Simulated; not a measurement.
# V2Cd4, r2SCAN: a self-consistent calculation at fixed positions

Program: an electronic-structure code (development build), plane waves with its own PAW datasets. The cell is a known structure type with other elements put in, at an estimated volume. It was generated, and needn't be a real material.

## Input

Lengths are in Å, energies in eV and positions fractional. Keys for the starting density, mixing and convergence are left out.

```yaml
crystal:
  lattice:
    - [0.0, 4.064329, 4.064329]
    - [4.064329, 0.0, 4.064329]
    - [4.064329, 4.064329, 0.0]
  atoms:
    - { symbol: V, position: [0.0, 0.0, 0.0] }
    - { symbol: V, position: [0.25, 0.25, 0.25] }
    - { symbol: Cd, position: [0.625, 0.625, 0.625] }
    - { symbol: Cd, position: [0.125, 0.625, 0.625] }
    - { symbol: Cd, position: [0.625, 0.625, 0.125] }
    - { symbol: Cd, position: [0.625, 0.125, 0.625] }
kpoints:
  mp_grid: { grid: [4, 4, 4], shift: [0.0, 0.0, 0.0] }
magnetization:
  spin_polarized: false
scf:
  occupations: { method: fermi_dirac }
  lower_state_search: "off"
hamiltonian:
  pseudopotentials: { kind: paw }
  xc: r2scan
basis:
  ecutwfc: 500
```

## Result

- Free energy: -38902.3182 eV per cell, -6483.7197 eV per atom (its zero depends on the PAW datasets)
- Energy extrapolated to zero smearing: -38902.2181 eV per cell
- Valence electrons: 106
- k-points at the start of the run: 8
- Spin: not polarised

Electrons near each atom are the smooth valence density's integral over a sphere (radii in Å: V 1.40, Cd 1.40). The spheres may overlap, only waves up to 11 Å⁻¹ are summed, and the values aren't ionic charges.

| Atom | Electrons |
|---|---|
| V 1 | 11.46 |
| V 2 | 11.46 |
| Cd 3 | 18.79 |
| Cd 4 | 18.79 |
| Cd 5 | 18.79 |
| Cd 6 | 18.79 |

Long-wave Fourier components of the smooth valence density, as its integral over the cell times exp(-iG·r), in electrons:

| h k l | d, Å | Re | Im |
|---|---|---|---|
| 0 0 1 | 4.693 | -13.1 | 13.1 |
| 0 1 0 | 4.693 | -13.1 | 13.1 |
| 1 0 0 | 4.693 | -13.1 | 13.1 |
| 1 1 1 | 4.693 | -13.1 | -13.1 |
| 0 1 -1 | 2.874 | 15.8 | 0.00 |
| 1 0 -1 | 2.874 | 15.8 | 0.00 |
| 1 1 2 | 2.874 | 15.8 | 0.00 |
| 1 -1 0 | 2.874 | 15.8 | 0.00 |
| 1 2 1 | 2.874 | 15.8 | 0.00 |
| 2 1 1 | 2.874 | 15.8 | 0.00 |
| 0 1 2 | 2.451 | 23.1 | 23.1 |
| 0 2 1 | 2.451 | 23.1 | 23.1 |
| 1 0 2 | 2.451 | 23.1 | 23.1 |
| 1 1 -1 | 2.451 | 23.1 | -23.1 |

This state isn't known to be the ground state.
